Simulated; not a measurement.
# TaC, revPBE: a self-consistent calculation at fixed positions

Program: an electronic-structure code (development build), plane waves with its own PAW datasets. The cell is a slab in vacuum. It was generated, and needn't be a real material.

## Input

Lengths are in Å, energies in eV and positions fractional. Keys for the starting density, mixing and convergence are left out.

```yaml
crystal:
  lattice:
    - [3.168938, 0.0, 0.0]
    - [-1.636024, -2.770993, 0.0]
    - [0.0, 0.0, 13.91703]
  atoms:
    - { symbol: Ta, position: [0.867517, 0.052904, 0.038468] }
    - { symbol: C, position: [0.298575, 0.821107, 0.136512] }
kpoints:
  mp_grid: { grid: [7, 6, 1], shift: [0.0, 0.5, 0.0] }
magnetization:
  spin_polarized: false
scf:
  occupations: { method: fermi_dirac }
  lower_state_search: "off"
hamiltonian:
  pseudopotentials: { kind: paw }
  xc: revpbe
basis:
  ecutwfc: 420
```

## Result

- Free energy: -10189.0714 eV per cell, -5094.5357 eV per atom (its zero depends on the PAW datasets)
- Energy extrapolated to zero smearing: -10189.0262 eV per cell
- Valence electrons: 17
- k-points at the start of the run: 21
- Spin: not polarised

Electrons near each atom are the smooth valence density's integral over a sphere (radii in Å: Ta 1.40, C 1.06). The spheres may overlap, only waves up to 11 Å⁻¹ are summed, and the values aren't ionic charges.

| Atom | Electrons |
|---|---|
| Ta 1 | 11.09 |
| C 2 | 3.45 |

Long-wave Fourier components of the smooth valence density, as its integral over the cell times exp(-iG·r), in electrons:

| h k l | d, Å | Re | Im |
|---|---|---|---|
| 0 0 1 | 13.917 | 14.7 | -5.99 |
| 0 0 2 | 6.958 | 9.31 | -8.83 |
| 0 0 3 | 4.639 | 4.34 | -8.04 |
| 0 0 4 | 3.479 | 1.76 | -5.67 |
| 0 0 5 | 2.783 | 1.18 | -3.83 |
| 1 -1 0 | 2.773 | 0.28 | 5.02 |
| 0 1 0 | 2.771 | 6.37 | -0.02 |
| 1 0 0 | 2.729 | 3.17 | 2.30 |
| 1 -1 1 | 2.720 | 1.95 | 5.76 |
| 1 -1 -1 | 2.720 | -0.22 | 3.91 |
| 0 1 1 | 2.718 | 6.68 | -2.58 |
| 0 1 -1 | 2.718 | 4.85 | 1.41 |
| 1 0 1 | 2.678 | 2.84 | 2.27 |
| 1 0 -1 | 2.678 | 3.53 | 3.19 |

This state isn't known to be the ground state.
